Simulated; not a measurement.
# MgSnNi2, r2SCAN: a self-consistent calculation at fixed positions

Program: an electronic-structure code (development build), plane waves with its own PAW datasets. The cell matches entry 1522736 of the Crystallography Open Database, at 1.025 times its volume per atom.

## Input

Lengths are in Å, energies in eV and positions fractional. Keys for the starting density, mixing and convergence are left out.

```yaml
crystal:
  lattice:
    - [0.0, 3.073406, 3.073406]
    - [3.073406, 0.0, 3.073406]
    - [3.073406, 3.073406, 0.0]
  atoms:
    - { symbol: Mg, position: [0.5, 0.5, 0.5] }
    - { symbol: Sn, position: [0.0, 0.0, 0.0] }
    - { symbol: Ni, position: [0.25, 0.25, 0.25] }
    - { symbol: Ni, position: [0.75, 0.75, 0.75] }
kpoints:
  mp_grid: { grid: [5, 5, 5], shift: [0.0, 0.0, 0.0] }
magnetization:
  spin_polarized: false
scf:
  occupations: { method: fermi_dirac, width: 0.0222 }
  lower_state_search: "off"
hamiltonian:
  pseudopotentials: { kind: paw }
  xc: r2scan
basis:
  ecutwfc: 500
```

## Result

- Free energy: -19656.5313 eV per cell, -4914.1328 eV per atom (its zero depends on the PAW datasets)
- Energy extrapolated to zero smearing: -19656.5283 eV per cell
- Valence electrons: 60
- k-points at the start of the run: 10
- Spin: not polarised

Electrons near each atom are the smooth valence density's integral over a sphere (radii in Å: Mg 1.40, Sn 1.40, Ni 1.38). The spheres may overlap, only waves up to 11 Å⁻¹ are summed, and the values aren't ionic charges.

| Atom | Electrons |
|---|---|
| Mg 1 | 9.29 |
| Sn 2 | 12.51 |
| Ni 3 | 17.64 |
| Ni 4 | 17.64 |

Long-wave Fourier components of the smooth valence density, as its integral over the cell times exp(-iG·r), in electrons:

| h k l | d, Å | Re | Im |
|---|---|---|---|
| 1 1 1 | 3.549 | 1.65 | 0.00 |
| 0 0 1 | 3.549 | 1.65 | 0.00 |
| 0 1 0 | 3.549 | 1.65 | 0.00 |
| 1 0 0 | 3.549 | 1.65 | 0.00 |
| 0 1 1 | 3.073 | -12.2 | 0.00 |
| 1 0 1 | 3.073 | -12.2 | 0.00 |
| 1 1 0 | 3.073 | -12.2 | 0.00 |
| 1 1 2 | 2.173 | 34.2 | 0.00 |
| 1 2 1 | 2.173 | 34.2 | 0.00 |
| 1 -1 0 | 2.173 | 34.2 | 0.00 |
| 2 1 1 | 2.173 | 34.2 | 0.00 |
| 0 1 -1 | 2.173 | 34.2 | 0.00 |
| 1 0 -1 | 2.173 | 34.2 | 0.00 |
| 0 1 2 | 1.853 | -0.79 | 0.00 |

This state isn't known to be the ground state.
